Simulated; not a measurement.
# TiHf7O16, PBE: a self-consistent calculation at fixed positions

Program: an electronic-structure code (development build), plane waves with its own PAW datasets. The cell is a crystal's, with a point defect. It was generated, and needn't be a real material.

## Input

Lengths are in Å, energies in eV and positions fractional. Keys for the starting density, mixing and convergence are left out.

```yaml
crystal:
  lattice:
    - [0.0, 5.07738177, 5.07738177]
    - [5.07738177, 0.0, 5.07738177]
    - [5.07738177, 5.07738177, 0.0]
  atoms:
    - { symbol: Ti, position: [0.0, 0.0, 0.0], spin: 2.0 }
    - { symbol: Hf, position: [0.0, 0.0, 0.5] }
    - { symbol: Hf, position: [0.0, 0.5, 0.0] }
    - { symbol: Hf, position: [0.0, 0.5, 0.5] }
    - { symbol: Hf, position: [0.5, 0.0, 0.0] }
    - { symbol: Hf, position: [0.5, 0.0, 0.5] }
    - { symbol: Hf, position: [0.5, 0.5, 0.0] }
    - { symbol: Hf, position: [0.5, 0.5, 0.5] }
    - { symbol: O, position: [0.126960705, 0.126960705, 0.126960705] }
    - { symbol: O, position: [0.126960705, 0.126960705, 0.619117886] }
    - { symbol: O, position: [0.126960705, 0.619117886, 0.126960705] }
    - { symbol: O, position: [0.125, 0.625, 0.625] }
    - { symbol: O, position: [0.619117886, 0.126960705, 0.126960705] }
    - { symbol: O, position: [0.625, 0.125, 0.625] }
    - { symbol: O, position: [0.625, 0.625, 0.125] }
    - { symbol: O, position: [0.625, 0.625, 0.625] }
    - { symbol: O, position: [0.375, 0.375, 0.375] }
    - { symbol: O, position: [0.375, 0.375, 0.875] }
    - { symbol: O, position: [0.375, 0.875, 0.375] }
    - { symbol: O, position: [0.380882114, 0.873039295, 0.873039295] }
    - { symbol: O, position: [0.875, 0.375, 0.375] }
    - { symbol: O, position: [0.873039295, 0.380882114, 0.873039295] }
    - { symbol: O, position: [0.873039295, 0.873039295, 0.380882114] }
    - { symbol: O, position: [0.873039295, 0.873039295, 0.873039295] }
kpoints:
  mp_grid: { grid: [3, 3, 3], shift: [0.0, 0.0, 0.0] }
magnetization:
  spin_polarized: true
scf:
  occupations: { method: fermi_dirac }
hamiltonian:
  pseudopotentials: { kind: paw }
  xc: pbe
basis:
  ecutwfc: 420
total_charge: -2
```

## Result

- Free energy: -121631.6611 eV per cell, -5067.9859 eV per atom (its zero depends on the PAW datasets)
- Energy extrapolated to zero smearing: -121631.5850 eV per cell
- Valence electrons: 292
- k-points at the start of the run: 4
- Spin: collinear

Electrons near each atom are the smooth valence density's integral over a sphere (radii in Å: Ti 1.40, Hf 1.40, O 0.95). The spheres may overlap, only waves up to 11 Å⁻¹ are summed, and the values aren't ionic charges. The spin moments are the program's own, from other spheres that don't overlap.

| Atom | Electrons | Spin moment, μB |
|---|---|---|
| Ti 1 | 11.07 | 1.16 |
| Hf 2 | 24.24 | 0.01 |
| Hf 3 | 24.24 | 0.01 |
| Hf 4 | 24.24 | 0.01 |
| Hf 5 | 24.24 | 0.01 |
| Hf 6 | 24.24 | 0.01 |
| Hf 7 | 24.24 | 0.01 |
| Hf 8 | 24.24 | 0.01 |
| O 9 | 5.81 | 0.00 |
| O 10 | 5.81 | 0.00 |
| O 11 | 5.81 | 0.00 |
| O 12 | 5.84 | 0.00 |
| O 13 | 5.81 | 0.00 |
| O 14 | 5.84 | 0.00 |
| O 15 | 5.84 | 0.00 |
| O 16 | 5.84 | 0.00 |
| O 17 | 5.84 | 0.00 |
| O 18 | 5.84 | 0.00 |
| O 19 | 5.84 | 0.00 |
| O 20 | 5.81 | 0.00 |
| O 21 | 5.84 | 0.00 |
| O 22 | 5.81 | 0.00 |
| O 23 | 5.81 | 0.00 |
| O 24 | 5.81 | 0.00 |

Long-wave Fourier components of the smooth valence density, as its integral over the cell times exp(-iG·r), in electrons:

| h k l | d, Å | Re | Im |
|---|---|---|---|
| 0 0 1 | 5.863 | -13.1 | 0.00 |
| 0 1 0 | 5.863 | -13.1 | 0.00 |
| 1 0 0 | 5.863 | -13.1 | 0.00 |
| 1 1 1 | 5.863 | -13.1 | 0.00 |
| 0 1 1 | 5.077 | -13.2 | 0.00 |
| 1 0 1 | 5.077 | -13.2 | 0.00 |
| 1 1 0 | 5.077 | -13.2 | 0.00 |
| 1 2 1 | 3.590 | -10.8 | 0.00 |
| 2 1 1 | 3.590 | -10.8 | 0.00 |
| 0 1 -1 | 3.590 | -10.8 | 0.00 |
| 1 0 -1 | 3.590 | -10.8 | 0.00 |
| 1 1 2 | 3.590 | -10.8 | 0.00 |
| 1 -1 0 | 3.590 | -10.8 | 0.00 |
| 0 1 2 | 3.062 | -10.3 | 0.00 |

This state isn't known to be the ground state.
